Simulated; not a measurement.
# F12Zr2V2Nd, a composed functional: a self-consistent calculation at fixed positions

Program: an electronic-structure code (development build), plane waves with its own PAW datasets. The cell is a crystal's, with a point defect. It was generated, and needn't be a real material.

## Input

Lengths are in Å, energies in eV and positions fractional. Keys for the starting density, mixing and convergence are left out.

```yaml
crystal:
  lattice:
    - [-4.49377, -0.10434, 4.387097]
    - [4.392079, 0.019896, 4.285406]
    - [0.124235, 8.730256, -0.084444]
  atoms:
    - { symbol: F, position: [0.970872, 0.970862, 0.274047] }
    - { symbol: F, position: [0.511641, 0.521275, 0.731362] }
    - { symbol: F, position: [0.228815, 0.772472, 0.000708] }
    - { symbol: F, position: [0.736329, 0.250527, 0.49932] }
    - { symbol: F, position: [0.009006, 0.955269, 0.750924] }
    - { symbol: F, position: [0.49902, 0.514949, 0.244803] }
    - { symbol: F, position: [0.259061, 0.737519, 0.453613] }
    - { symbol: F, position: [0.744304, 0.258178, 0.002387] }
    - { symbol: F, position: [0.27986, 0.22766, 0.002091] }
    - { symbol: F, position: [0.782693, 0.765079, 0.507585] }
    - { symbol: F, position: [0.305612, 0.266491, 0.501984] }
    - { symbol: F, position: [0.760575, 0.725797, 0.001911] }
    - { symbol: Zr, position: [0.004698, 0.07121, 0.006283] }
    - { symbol: Zr, position: [0.485833, 0.500375, 0.477031] }
    - { symbol: V, position: [0.046299, 0.990151, 0.478954], spin: 2.0 }
    - { symbol: V, position: [0.484666, 0.459731, 0.061307], spin: -2.0 }
    - { symbol: Nd, position: [0.067486, 0.57955, 0.258422], spin: -3.0 }
kpoints:
  mp_grid: { grid: [3, 3, 2], shift: [0.0, 0.0, 0.0] }
magnetization:
  spin_polarized: true
scf:
  occupations: { method: fermi_dirac }
hamiltonian:
  pseudopotentials: { kind: paw }
  xc: { exchange: r2scan, correlation: pbe }
basis:
  ecutwfc: 500
```

## Result

- Free energy: -31297.5074 eV per cell, -1841.0298 eV per atom (its zero depends on the PAW datasets)
- Energy extrapolated to zero smearing: -31297.4447 eV per cell
- Valence electrons: 148
- k-points at the start of the run: 10
- Spin: collinear
- Total spin moment of the cell: about -6.0 μB

Electrons near each atom are the smooth valence density's integral over a sphere (radii in Å: F 0.96, Zr 1.40, V 1.40, Nd 1.40). The spheres may overlap, only waves up to 11 Å⁻¹ are summed, and the values aren't ionic charges. The spin moments are the program's own, from other spheres that don't overlap.

| Atom | Electrons | Spin moment, μB |
|---|---|---|
| F 1 | 6.82 | 0.02 |
| F 2 | 6.69 | -0.01 |
| F 3 | 6.70 | 0.00 |
| F 4 | 6.71 | -0.01 |
| F 5 | 6.69 | -0.01 |
| F 6 | 6.99 | -0.05 |
| F 7 | 6.84 | 0.00 |
| F 8 | 6.78 | -0.02 |
| F 9 | 6.83 | -0.04 |
| F 10 | 6.71 | 0.00 |
| F 11 | 6.85 | -0.02 |
| F 12 | 6.68 | 0.00 |
| Zr 13 | 9.91 | -0.30 |
| Zr 14 | 10.40 | -0.19 |
| V 15 | 12.09 | 2.04 |
| V 16 | 12.95 | -1.80 |
| Nd 17 | 11.66 | -3.59 |

Long-wave Fourier components of the smooth valence density, as its integral over the cell times exp(-iG·r), in electrons:

| h k l | d, Å | Re | Im |
|---|---|---|---|
| 0 0 1 | 8.726 | -2.52 | -21.8 |
| 1 0 0 | 6.276 | 7.78 | -8.12 |
| 0 1 0 | 6.135 | -10.8 | 3.91 |
| 1 0 -1 | 5.178 | 4.53 | 7.69 |
| 0 1 1 | 5.032 | 1.71 | 5.51 |
| 1 0 1 | 5.016 | -8.11 | -3.51 |
| 0 1 -1 | 5.005 | -6.74 | -19.3 |
| 1 -1 0 | 4.441 | 50.2 | -10.5 |
| 0 0 2 | 4.363 | 47.6 | 0.43 |
| 1 1 0 | 4.335 | 54.0 | 12.6 |
| 1 -1 -1 | 4.003 | -3.33 | -3.84 |
| 1 -1 1 | 3.914 | -0.67 | 5.05 |
| 1 1 -1 | 3.912 | -12.9 | -2.58 |
| 1 1 1 | 3.853 | 5.87 | -7.59 |

This state isn't known to be the ground state. An open f shell has many self-consistent states, and a run often ends in a higher one.
